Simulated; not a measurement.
# Cl6Cs2Sc, RPBE: a self-consistent calculation at fixed positions

Program: an electronic-structure code (development build), plane waves with its own PAW datasets. The cell is a known structure type with other elements put in, then strained and with its atoms displaced. It was generated, and needn't be a real material.

## Input

Lengths are in Å, energies in eV and positions fractional. Keys for the starting density, mixing and convergence are left out.

```yaml
crystal:
  lattice:
    - [3.677033, 6.270742, 0.039226]
    - [-3.744022, 6.309418, -0.07618]
    - [0.093009, -0.017194, 6.192278]
  atoms:
    - { symbol: Cl, position: [0.210792, 0.601744, 0.225674] }
    - { symbol: Cl, position: [0.161171, 0.193452, 0.246792] }
    - { symbol: Cl, position: [0.688264, 0.15983, 0.215199] }
    - { symbol: Cl, position: [0.815992, 0.379494, 0.761822] }
    - { symbol: Cl, position: [0.360455, 0.82564, 0.754074] }
    - { symbol: Cl, position: [0.806355, 0.807142, 0.791713] }
    - { symbol: Cs, position: [0.361821, 0.331997, 0.727295] }
    - { symbol: Cs, position: [0.637986, 0.683679, 0.235695] }
    - { symbol: Sc, position: [0.993118, 0.00129, 0.998318] }
kpoints:
  mp_grid: { grid: [3, 3, 3], shift: [0.0, 0.5, 0.5] }
magnetization:
  spin_polarized: false
scf:
  occupations: { method: fermi_dirac }
  lower_state_search: "off"
hamiltonian:
  pseudopotentials: { kind: paw }
  xc: rpbe
basis:
  ecutwfc: 420
```

## Result

- Free energy: -20015.3203 eV per cell, -2223.9245 eV per atom (its zero depends on the PAW datasets)
- Energy extrapolated to zero smearing: -20015.1815 eV per cell
- Valence electrons: 71
- k-points at the start of the run: 14
- Spin: not polarised

Electrons near each atom are the smooth valence density's integral over a sphere (radii in Å: Cl 1.28, Cs 1.40, Sc 1.40). The spheres may overlap, only waves up to 11 Å⁻¹ are summed, and the values aren't ionic charges.

| Atom | Electrons |
|---|---|
| Cl 1 | 6.13 |
| Cl 2 | 6.14 |
| Cl 3 | 6.25 |
| Cl 4 | 6.13 |
| Cl 5 | 6.16 |
| Cl 6 | 6.16 |
| Cs 7 | 6.70 |
| Cs 8 | 6.71 |
| Sc 9 | 9.24 |

Long-wave Fourier components of the smooth valence density, as its integral over the cell times exp(-iG·r), in electrons:

| h k l | d, Å | Re | Im |
|---|---|---|---|
| 0 1 0 | 6.419 | 4.10 | -0.03 |
| 1 0 0 | 6.361 | 3.54 | 1.55 |
| 1 1 0 | 6.290 | 5.85 | -1.03 |
| 0 0 1 | 6.190 | 13.3 | 0.03 |
| 0 1 -1 | 4.522 | 10.9 | 1.94 |
| 1 0 1 | 4.489 | 6.28 | 1.52 |
| 1 1 -1 | 4.424 | 6.43 | 2.32 |
| 1 1 1 | 4.400 | 9.52 | -0.04 |
| 0 1 1 | 4.392 | 5.77 | 1.12 |
| 1 0 -1 | 4.385 | 10.5 | 4.48 |
| 1 -1 0 | 3.709 | 7.81 | 4.67 |
| 1 2 0 | 3.667 | 8.24 | -2.26 |
| 2 1 0 | 3.634 | 6.86 | -0.15 |
| 1 -1 1 | 3.225 | 12.0 | 0.42 |

This state isn't known to be the ground state.
